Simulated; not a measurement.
# Fe4Cr4P4, r2SCAN: a self-consistent calculation at fixed positions

Program: an electronic-structure code (development build), plane waves with its own PAW datasets. The cell is a slab in vacuum. It was generated, and needn't be a real material.

## Input

Lengths are in Å, energies in eV and positions fractional. Keys for the starting density, mixing and convergence are left out.

```yaml
crystal:
  lattice:
    - [6.649766, 0.0, 0.0]
    - [-0.408959, 6.01669, 0.0]
    - [0.0, 0.0, 18.84976429]
  atoms:
    - { symbol: Fe, position: [0.551856, 0.137941, 0.45204924] }
    - { symbol: Fe, position: [0.062358, 0.349249, 0.54906598] }
    - { symbol: Fe, position: [0.941802, 0.646311, 0.4563249] }
    - { symbol: Fe, position: [0.446577, 0.854838, 0.54631808] }
    - { symbol: Cr, position: [0.170687, 0.03296, 0.45139903] }
    - { symbol: Cr, position: [0.67869, 0.475075, 0.54540874] }
    - { symbol: Cr, position: [0.33083, 0.522172, 0.45223286] }
    - { symbol: Cr, position: [0.831847, 0.965669, 0.5444358] }
    - { symbol: P, position: [0.61665, 0.760052, 0.45280517] }
    - { symbol: P, position: [0.134534, 0.732458, 0.54529904] }
    - { symbol: P, position: [0.874754, 0.260114, 0.45093402] }
    - { symbol: P, position: [0.383149, 0.234716, 0.54700009] }
kpoints:
  mp_grid: { grid: [3, 3, 1], shift: [0.0, 0.0, 0.0] }
magnetization:
  spin_polarized: false
scf:
  occupations: { method: fermi_dirac, width: 0.099 }
  lower_state_search: "off"
hamiltonian:
  pseudopotentials: { kind: paw }
  xc: r2scan
efield:
  axis: 3
  dipole_correction: true
basis:
  ecutwfc: 500
```

## Result

- Free energy: -34497.6032 eV per cell, -2874.8003 eV per atom (its zero depends on the PAW datasets)
- Energy extrapolated to zero smearing: -34497.1966 eV per cell
- Valence electrons: 140
- k-points at the start of the run: 5
- Spin: not polarised

Electrons near each atom are the smooth valence density's integral over a sphere (radii in Å: Fe 1.40, Cr 1.40, P 1.39). The spheres may overlap, only waves up to 11 Å⁻¹ are summed, and the values aren't ionic charges.

| Atom | Electrons |
|---|---|
| Fe 1 | 16.01 |
| Fe 2 | 15.89 |
| Fe 3 | 16.02 |
| Fe 4 | 16.08 |
| Cr 5 | 13.17 |
| Cr 6 | 13.20 |
| Cr 7 | 13.22 |
| Cr 8 | 13.18 |
| P 9 | 4.98 |
| P 10 | 5.02 |
| P 11 | 4.86 |
| P 12 | 4.92 |

Long-wave Fourier components of the smooth valence density, as its integral over the cell times exp(-iG·r), in electrons:

| h k l | d, Å | Re | Im |
|---|---|---|---|
| 0 0 1 | 18.850 | -132 | -0.30 |
| 0 0 2 | 9.425 | 111 | 0.49 |
| 1 0 0 | 6.635 | -0.35 | -0.40 |
| 0 0 3 | 6.283 | -79.7 | -0.51 |
| 1 0 1 | 6.258 | -3.22 | 0.85 |
| 1 0 -1 | 6.258 | 3.79 | -0.38 |
| 0 1 0 | 6.017 | 0.70 | 0.07 |
| 0 1 1 | 5.732 | -0.94 | -0.80 |
| 0 1 -1 | 5.732 | -0.32 | 0.31 |
| 1 0 2 | 5.425 | 6.63 | -0.86 |
| 1 0 -2 | 5.425 | -6.85 | 1.29 |
| 0 1 2 | 5.071 | 1.00 | 1.68 |
| 0 1 -2 | 5.071 | -0.12 | -0.22 |
| 0 0 4 | 4.712 | 45.0 | 0.36 |

This state isn't known to be the ground state.
